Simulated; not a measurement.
# P2Cu2Th, PBE: a self-consistent calculation at fixed positions

Program: an electronic-structure code (development build), plane waves with its own PAW datasets. The cell is strained, with displaced atoms. It was generated, and needn't be a real material.

## Input

Lengths are in Å, energies in eV and positions fractional. Keys for the starting density, mixing and convergence are left out.

```yaml
crystal:
  lattice:
    - [1.960802, 3.531819, 0.098094]
    - [-2.153255, 3.642932, 0.080696]
    - [0.027942, 0.165779, 6.630614]
  atoms:
    - { symbol: P, position: [0.318693, 0.333429, 0.297833] }
    - { symbol: P, position: [0.664438, 0.647776, 0.727829] }
    - { symbol: Cu, position: [0.321022, 0.350676, 0.634416] }
    - { symbol: Cu, position: [0.654366, 0.652006, 0.357084] }
    - { symbol: Th, position: [0.043696, 0.036147, 0.993502] }
kpoints:
  mp_grid: { grid: [5, 5, 3], shift: [0.0, 0.5, 0.5] }
magnetization:
  spin_polarized: false
scf:
  occupations: { method: fermi_dirac, width: 0.0984 }
  lower_state_search: "off"
hamiltonian:
  pseudopotentials: { kind: paw }
  xc: pbe
basis:
  ecutwfc: 420
```

## Result

- Free energy: -27998.6045 eV per cell, -5599.7209 eV per atom (its zero depends on the PAW datasets)
- Energy extrapolated to zero smearing: -27998.5984 eV per cell
- Valence electrons: 60
- k-points at the start of the run: 38
- Spin: not polarised

Electrons near each atom are the smooth valence density's integral over a sphere (radii in Å: P 1.39, Cu 1.40, Th 1.40). The spheres may overlap, only waves up to 11 Å⁻¹ are summed, and the values aren't ionic charges.

| Atom | Electrons |
|---|---|
| P 1 | 4.73 |
| P 2 | 4.74 |
| Cu 3 | 18.75 |
| Cu 4 | 18.66 |
| Th 5 | 8.53 |

Long-wave Fourier components of the smooth valence density, as its integral over the cell times exp(-iG·r), in electrons:

| h k l | d, Å | Re | Im |
|---|---|---|---|
| 0 0 1 | 6.624 | -15.5 | -0.11 |
| 0 1 0 | 3.651 | -16.0 | -1.24 |
| 1 1 0 | 3.580 | -10.6 | -3.73 |
| 1 0 0 | 3.484 | -12.9 | -2.69 |
| 0 0 2 | 3.312 | -4.59 | 0.77 |
| 0 1 1 | 3.219 | 31.2 | -0.20 |
| 1 1 1 | 3.218 | -5.08 | -3.08 |
| 0 1 -1 | 3.175 | 0.47 | -0.33 |
| 1 0 1 | 3.127 | 29.9 | 2.16 |
| 1 1 -1 | 3.085 | 28.8 | -1.50 |
| 1 0 -1 | 3.042 | -2.86 | -1.22 |
| 1 1 2 | 2.494 | 28.0 | 2.23 |
| 0 1 2 | 2.473 | -14.3 | -1.37 |
| 1 0 2 | 2.441 | -16.1 | -3.23 |

This state isn't known to be the ground state.
